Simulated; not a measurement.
# Li4S8Ga4, PBE: a self-consistent calculation at fixed positions

Program: an electronic-structure code (development build), plane waves with its own PAW datasets. The cell is a known structure type with other elements put in, then strained and with its atoms displaced. It was generated, and needn't be a real material.

## Input

Lengths are in Å, energies in eV and positions fractional. Keys for the starting density, mixing and convergence are left out.

```yaml
crystal:
  lattice:
    - [6.673104, 0.06501, 0.032679]
    - [0.078379, 7.940623, -0.050843]
    - [0.031259, -0.040338, 6.379819]
  atoms:
    - { symbol: Li, position: [0.379082, 0.880991, 0.092299] }
    - { symbol: Li, position: [0.5939, 0.143557, 0.613076] }
    - { symbol: Li, position: [0.121192, 0.390214, 0.636596] }
    - { symbol: Li, position: [0.895879, 0.627449, 0.111005] }
    - { symbol: S, position: [0.878688, 0.645707, 0.529228] }
    - { symbol: S, position: [0.05791, 0.368311, 0.016632] }
    - { symbol: S, position: [0.601035, 0.117955, 0.985621] }
    - { symbol: S, position: [0.420681, 0.852054, 0.501547] }
    - { symbol: S, position: [0.111816, 0.890964, 0.001291] }
    - { symbol: S, position: [0.932689, 0.127597, 0.496381] }
    - { symbol: S, position: [0.427626, 0.389485, 0.48338] }
    - { symbol: S, position: [0.567342, 0.614616, 0.049588] }
    - { symbol: Ga, position: [0.100933, 0.852039, 0.647641] }
    - { symbol: Ga, position: [0.89968, 0.127418, 0.109128] }
    - { symbol: Ga, position: [0.415976, 0.388356, 0.131727] }
    - { symbol: Ga, position: [0.566549, 0.631414, 0.654992] }
kpoints:
  mp_grid: { grid: [3, 3, 3], shift: [0.5, 0.0, 0.5] }
magnetization:
  spin_polarized: false
scf:
  occupations: { method: fermi_dirac }
  lower_state_search: "off"
hamiltonian:
  pseudopotentials: { kind: paw }
  xc: pbe
basis:
  ecutwfc: 420
```

## Result

- Free energy: -23181.1873 eV per cell, -1448.8242 eV per atom (its zero depends on the PAW datasets)
- Energy extrapolated to zero smearing: -23181.1873 eV per cell
- Valence electrons: 112
- k-points at the start of the run: 14
- Spin: not polarised

Electrons near each atom are the smooth valence density's integral over a sphere (radii in Å: Li 1.40, S 1.32, Ga 1.40). The spheres may overlap, only waves up to 11 Å⁻¹ are summed, and the values aren't ionic charges.

| Atom | Electrons |
|---|---|
| Li 1 | 3.41 |
| Li 2 | 2.85 |
| Li 3 | 2.83 |
| Li 4 | 2.87 |
| S 5 | 5.38 |
| S 6 | 5.34 |
| S 7 | 5.39 |
| S 8 | 5.37 |
| S 9 | 5.47 |
| S 10 | 5.25 |
| S 11 | 5.43 |
| S 12 | 5.43 |
| Ga 13 | 12.05 |
| Ga 14 | 12.21 |
| Ga 15 | 12.15 |
| Ga 16 | 12.18 |

Long-wave Fourier components of the smooth valence density, as the integral over the cell of the density times exp(-iG·r), in electrons:

| h k l | d, Å | Re | Im |
|---|---|---|---|
| 0 1 0 | 7.939 | -2.02 | 2.58 |
| 1 0 0 | 6.672 | -2.71 | -0.74 |
| 0 0 1 | 6.379 | 3.54 | 2.21 |
| 1 1 0 | 5.158 | 26.3 | -1.44 |
| 1 -1 0 | 5.059 | 18.7 | 2.85 |
| 0 1 -1 | 5.004 | 21.5 | -19.0 |
| 0 1 1 | 4.942 | -18.2 | -15.7 |
| 1 0 1 | 4.634 | 3.13 | 2.70 |
| 1 0 -1 | 4.588 | 0.51 | 0.31 |
| 1 1 -1 | 4.012 | -5.33 | 5.19 |
| 1 1 1 | 4.010 | 10.4 | 5.44 |
| 1 -1 1 | 3.994 | 8.15 | 5.29 |
| 0 2 0 | 3.970 | -2.54 | -0.61 |
| 1 -1 -1 | 3.934 | -9.49 | 10.0 |

This state isn't known to be the ground state.
